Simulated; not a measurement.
# Cs2Br6, PBE: a self-consistent calculation at fixed positions

Program: an electronic-structure code (development build), plane waves with its own PAW datasets. The cell is a known structure type with other elements put in, at an estimated volume. It was generated, and needn't be a real material.

## Input

Lengths are in Å, energies in eV and positions fractional. Keys for the starting density, mixing and convergence are left out.

```yaml
crystal:
  lattice:
    - [4.132035, 7.156892, 0.0]
    - [-4.132035, 7.156892, 0.0]
    - [0.0, 0.0, 4.689954]
  atoms:
    - { symbol: Cs, position: [0.3333, 0.3334, 0.25] }
    - { symbol: Cs, position: [0.6666, 0.6667, 0.75] }
    - { symbol: Br, position: [0.3882, 0.9136, 0.25] }
    - { symbol: Br, position: [0.0864, 0.3018, 0.75] }
    - { symbol: Br, position: [0.6982, 0.3882, 0.25] }
    - { symbol: Br, position: [0.6118, 0.0864, 0.75] }
    - { symbol: Br, position: [0.9136, 0.6982, 0.25] }
    - { symbol: Br, position: [0.3018, 0.6118, 0.75] }
kpoints:
  mp_grid: { grid: [3, 3, 4], shift: [0.0, 0.0, 0.0] }
magnetization:
  spin_polarized: false
scf:
  occupations: { method: fermi_dirac, width: 0.0622 }
  lower_state_search: "off"
hamiltonian:
  pseudopotentials: { kind: paw }
  xc: pbe
basis:
  ecutwfc: 420
```

## Result

- Free energy: -28042.6686 eV per cell, -3505.3336 eV per atom (its zero depends on the PAW datasets)
- Energy extrapolated to zero smearing: -28042.5554 eV per cell
- Valence electrons: 60
- k-points at the start of the run: 15
- Spin: not polarised

Electrons near each atom are the smooth valence density's integral over a sphere (radii in Å: Cs 1.40, Br 1.40). The spheres may overlap, only waves up to 11 Å⁻¹ are summed, and the values aren't ionic charges.

| Atom | Electrons |
|---|---|
| Cs 1 | 6.76 |
| Cs 2 | 6.76 |
| Br 3 | 5.90 |
| Br 4 | 5.90 |
| Br 5 | 5.90 |
| Br 6 | 5.90 |
| Br 7 | 5.90 |
| Br 8 | 5.90 |

Long-wave Fourier components of the smooth valence density, as its integral over the cell times exp(-iG·r), in electrons:

| h k l | d, Å | Re | Im |
|---|---|---|---|
| 1 0 0 | 7.157 | -9.87 | 0.00 |
| 0 1 0 | 7.157 | -9.87 | 0.00 |
| 1 1 0 | 7.157 | -9.87 | 0.00 |
| 1 -1 0 | 4.132 | -0.14 | 0.01 |
| 2 1 0 | 4.132 | -0.14 | 0.00 |
| 1 2 0 | 4.132 | -0.14 | 0.00 |
| 0 1 1 | 3.923 | -1.13 | 0.00 |
| 0 1 -1 | 3.923 | 1.13 | 0.00 |
| 1 0 1 | 3.923 | -1.13 | 0.00 |
| 1 0 -1 | 3.923 | 1.13 | 0.00 |
| 1 1 1 | 3.923 | 1.13 | 0.00 |
| 1 1 -1 | 3.923 | -1.13 | 0.00 |
| 2 0 0 | 3.578 | -5.19 | 0.00 |
| 0 2 0 | 3.578 | -5.19 | 0.00 |

This state isn't known to be the ground state.
